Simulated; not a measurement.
# NdPd2Si2, r2SCAN +U: a self-consistent calculation at fixed positions

Program: an electronic-structure code (development build), plane waves with its own PAW datasets. The cell is a known structure type with other elements put in, then strained and with its atoms displaced. It was generated, and needn't be a real material.

## Input

Lengths are in Å, energies in eV and positions fractional. Keys for the starting density, mixing and convergence are left out.

```yaml
crystal:
  lattice:
    - [0.121298, 3.923466, -0.069668]
    - [4.144091, 0.121298, 0.056446]
    - [2.062269, 2.109304, -5.247638]
  atoms:
    - { symbol: Nd, position: [0.983776, 0.975278, 0.019281] }
    - { symbol: Pd, position: [0.736399, 0.185247, 0.539073] }
    - { symbol: Pd, position: [0.204238, 0.752994, 0.476406] }
    - { symbol: Si, position: [0.40258, 0.411507, 0.222108] }
    - { symbol: Si, position: [0.684429, 0.60251, 0.762818] }
kpoints:
  mp_grid: { grid: [5, 5, 4], shift: [0.5, 0.0, 0.0] }
magnetization:
  spin_polarized: false
scf:
  occupations: { method: fermi_dirac }
hamiltonian:
  pseudopotentials: { kind: paw }
  xc: r2scan
  hubbard:
    projectors: all-electron-ortho-atomic
    sites:
      - { species: Nd, l: f, u: 4.14, j: 0.78 }
      - { species: Pd, l: d, u: 1.84, j: 0.83 }
basis:
  ecutwfc: 500
```

## Result

- Free energy: -22592.8007 eV per cell, -4518.5601 eV per atom (its zero depends on the PAW datasets)
- Energy extrapolated to zero smearing: -22592.7207 eV per cell
- Valence electrons: 58
- k-points at the start of the run: 51
- Spin: not polarised

Electrons near each atom are the smooth valence density's integral over a sphere (radii in Å: Nd 1.40, Pd 1.40, Si 1.40). The spheres may overlap, only waves up to 11 Å⁻¹ are summed, and the values aren't ionic charges.

| Atom | Electrons |
|---|---|
| Nd 1 | 11.61 |
| Pd 2 | 17.65 |
| Pd 3 | 17.84 |
| Si 4 | 3.68 |
| Si 5 | 4.15 |

Eigenvalues of the Hubbard occupation matrices (for one spin):

- Nd 1 4f: 0.01 0.01 0.01 0.01 0.02 0.68 0.95
- Pd 2 4d: 0.91 0.92 0.93 0.94 0.95
- Pd 3 4d: 0.90 0.92 0.93 0.95 0.95

Long-wave Fourier components of the smooth valence density, as its integral over the cell times exp(-iG·r), in electrons:

| h k l | d, Å | Re | Im |
|---|---|---|---|
| 0 0 1 | 5.237 | -19.1 | 0.23 |
| 0 1 0 | 3.886 | 11.1 | 2.59 |
| 0 1 1 | 3.811 | 5.56 | 0.24 |
| 1 0 1 | 3.712 | -2.54 | -0.56 |
| 1 0 0 | 3.626 | 8.63 | 1.93 |
| 1 1 1 | 2.935 | -13.4 | -7.23 |
| 1 -1 0 | 2.761 | -13.4 | -0.53 |
| 0 1 -1 | 2.707 | -2.16 | -0.59 |
| 1 0 2 | 2.653 | 15.9 | 0.02 |
| 0 1 2 | 2.631 | 2.54 | -0.78 |
| 0 0 2 | 2.619 | 22.9 | -3.36 |
| 1 1 2 | 2.567 | 24.1 | 5.50 |
| 1 0 -1 | 2.561 | 7.70 | 1.33 |
| 1 1 0 | 2.553 | 23.7 | 8.79 |

This state isn't known to be the ground state.
